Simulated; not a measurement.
# Sr2Rh2N6Li6, a composed functional: a self-consistent calculation at fixed positions

Program: an electronic-structure code (development build), plane waves with its own PAW datasets. The cell is a known structure type with other elements put in, at an estimated volume. It was generated, and needn't be a real material.

## Input

Lengths are in Å, energies in eV and positions fractional. Keys for the starting density, mixing and convergence are left out.

```yaml
crystal:
  lattice:
    - [5.8216135, 0.0, 0.0]
    - [-2.91080675, 5.04167223, 0.0]
    - [-2.91080675, 1.68055774, 6.32140284]
  atoms:
    - { symbol: Sr, position: [0.33731, 0.66269, 0.01193] }
    - { symbol: Sr, position: [0.66269, 0.33731, 0.98807] }
    - { symbol: Rh, position: [0.06643, 0.93357, 0.19929] }
    - { symbol: Rh, position: [0.93357, 0.06643, 0.80071] }
    - { symbol: "N", position: [0.20767, 0.09463, 0.73081] }
    - { symbol: "N", position: [0.90537, 0.38223, 0.73081] }
    - { symbol: "N", position: [0.61777, 0.79233, 0.73081] }
    - { symbol: "N", position: [0.79233, 0.90537, 0.26919] }
    - { symbol: "N", position: [0.09463, 0.61777, 0.26919] }
    - { symbol: "N", position: [0.38223, 0.20767, 0.26919] }
    - { symbol: Li, position: [0.2349, 0.523, 0.6079] }
    - { symbol: Li, position: [0.477, 0.104, 0.6079] }
    - { symbol: Li, position: [0.896, 0.7651, 0.6079] }
    - { symbol: Li, position: [0.7651, 0.477, 0.3921] }
    - { symbol: Li, position: [0.523, 0.896, 0.3921] }
    - { symbol: Li, position: [0.104, 0.2349, 0.3921] }
kpoints:
  mp_grid: { grid: [4, 4, 3], shift: [0.5, 0.5, 0.5] }
magnetization:
  spin_polarized: false
scf:
  occupations: { method: methfessel_paxton, width: 0.0261 }
  lower_state_search: "off"
hamiltonian:
  pseudopotentials: { kind: paw }
  xc: { exchange: pbe, correlation: lyp }
basis:
  ecutwfc: 420
```

## Result

- Free energy: -23425.8777 eV per cell, -1464.1174 eV per atom (its zero depends on the PAW datasets)
- Energy extrapolated to zero smearing: -23425.8776 eV per cell
- Valence electrons: 102
- k-points at the start of the run: 24
- Spin: not polarised

Electrons near each atom are the smooth valence density's integral over a sphere (radii in Å: Sr 1.40, Rh 1.40, N 1.02, Li 1.40). The spheres may overlap, only waves up to 11 Å⁻¹ are summed, and the values aren't ionic charges.

| Atom | Electrons |
|---|---|
| Sr 1 | 8.20 |
| Sr 2 | 8.20 |
| Rh 3 | 17.68 |
| Rh 4 | 17.68 |
| N 5 | 5.02 |
| N 6 | 5.02 |
| N 7 | 5.02 |
| N 8 | 5.02 |
| N 9 | 5.02 |
| N 10 | 5.02 |
| Li 11 | 3.41 |
| Li 12 | 3.41 |
| Li 13 | 3.41 |
| Li 14 | 3.41 |
| Li 15 | 3.41 |
| Li 16 | 3.41 |

Long-wave Fourier components of the smooth valence density, as its integral over the cell times exp(-iG·r), in electrons:

| h k l | d, Å | Re | Im |
|---|---|---|---|
| 0 0 1 | 6.321 | 10.1 | 0.00 |
| 0 1 0 | 4.872 | 20.7 | 0.00 |
| 1 0 0 | 4.872 | 20.7 | 0.00 |
| 1 -1 -1 | 4.872 | 20.7 | 0.00 |
| 0 1 1 | 4.452 | 12.7 | 0.00 |
| 1 0 -1 | 4.452 | 12.7 | 0.00 |
| 1 -1 0 | 4.452 | 12.7 | 0.00 |
| 0 1 -1 | 3.454 | -9.34 | 0.00 |
| 1 0 1 | 3.454 | -9.34 | 0.00 |
| 1 -1 -2 | 3.454 | -9.34 | 0.00 |
| 0 0 2 | 3.161 | -26.4 | 0.00 |
| 0 1 2 | 3.031 | -15.0 | 0.00 |
| 1 0 -2 | 3.031 | -15.0 | 0.00 |
| 1 -1 1 | 3.031 | -15.0 | 0.00 |

This state isn't known to be the ground state.
